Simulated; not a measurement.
# Ba3In2Br2O5, PBE: a self-consistent calculation at fixed positions

Program: an electronic-structure code (development build), plane waves with its own PAW datasets. The cell is strained, with displaced atoms. It was generated, and needn't be a real material.

## Input

Lengths are in Å, energies in eV and positions fractional. Keys for the starting density, mixing and convergence are left out.

```yaml
crystal:
  lattice:
    - [0.000442, 4.118142, -0.001338]
    - [4.107906, 0.000442, 0.004144]
    - [2.041584, 2.063358, -12.552846]
  atoms:
    - { symbol: Ba, position: [0.503688, 0.505434, 0.997383] }
    - { symbol: Ba, position: [0.343563, 0.346898, 0.306861] }
    - { symbol: Ba, position: [0.672226, 0.652697, 0.686174] }
    - { symbol: In, position: [0.096406, 0.084169, 0.835705] }
    - { symbol: In, position: [0.923586, 0.924179, 0.160057] }
    - { symbol: Br, position: [0.218928, 0.201203, 0.589076] }
    - { symbol: Br, position: [0.789331, 0.800659, 0.412468] }
    - { symbol: O, position: [0.59587, 0.093108, 0.819133] }
    - { symbol: O, position: [0.097973, 0.591165, 0.81691] }
    - { symbol: O, position: [0.419829, 0.912544, 0.179057] }
    - { symbol: O, position: [0.909572, 0.402927, 0.181101] }
    - { symbol: O, position: [0.991234, 0.006766, 0.000141] }
kpoints:
  mp_grid: { grid: [5, 5, 2], shift: [0.0, 0.0, 0.5] }
magnetization:
  spin_polarized: false
scf:
  occupations: { method: fermi_dirac }
  lower_state_search: "off"
hamiltonian:
  pseudopotentials: { kind: paw }
  xc: pbe
basis:
  ecutwfc: 420
```

## Result

- Free energy: -37459.5111 eV per cell, -3121.6259 eV per atom (its zero depends on the PAW datasets)
- Energy extrapolated to zero smearing: -37459.5111 eV per cell
- Valence electrons: 100
- k-points at the start of the run: 25
- Spin: not polarised

Electrons near each atom are the smooth valence density's integral over a sphere (radii in Å: Ba 1.40, In 1.40, Br 1.40, O 0.95). The spheres may overlap, only waves up to 11 Å⁻¹ are summed, and the values aren't ionic charges.

| Atom | Electrons |
|---|---|
| Ba 1 | 7.37 |
| Ba 2 | 7.50 |
| Ba 3 | 7.49 |
| In 4 | 11.98 |
| In 5 | 12.03 |
| Br 6 | 6.19 |
| Br 7 | 6.18 |
| O 8 | 5.73 |
| O 9 | 5.73 |
| O 10 | 5.73 |
| O 11 | 5.73 |
| O 12 | 5.73 |

Long-wave Fourier components of the smooth valence density, as its integral over the cell times exp(-iG·r), in electrons:

| h k l | d, Å | Re | Im |
|---|---|---|---|
| 0 0 1 | 12.554 | 20.1 | 0.28 |
| 0 0 2 | 6.277 | -17.4 | -0.72 |
| 0 0 3 | 4.185 | -17.6 | -0.22 |
| 1 0 1 | 4.064 | 12.9 | -0.17 |
| 1 0 0 | 4.063 | 12.0 | -0.12 |
| 0 1 0 | 4.055 | 12.8 | -0.81 |
| 0 1 1 | 4.053 | 12.2 | -0.83 |
| 1 0 2 | 3.696 | 4.87 | 0.31 |
| 1 0 -1 | 3.694 | 3.87 | -0.11 |
| 0 1 -1 | 3.691 | 4.89 | -0.15 |
| 0 1 2 | 3.685 | 4.71 | 0.34 |
| 1 0 3 | 3.185 | -6.23 | -0.08 |
| 1 0 -2 | 3.183 | -7.93 | 1.53 |
| 0 1 -2 | 3.183 | -6.64 | 1.15 |

This state isn't known to be the ground state.
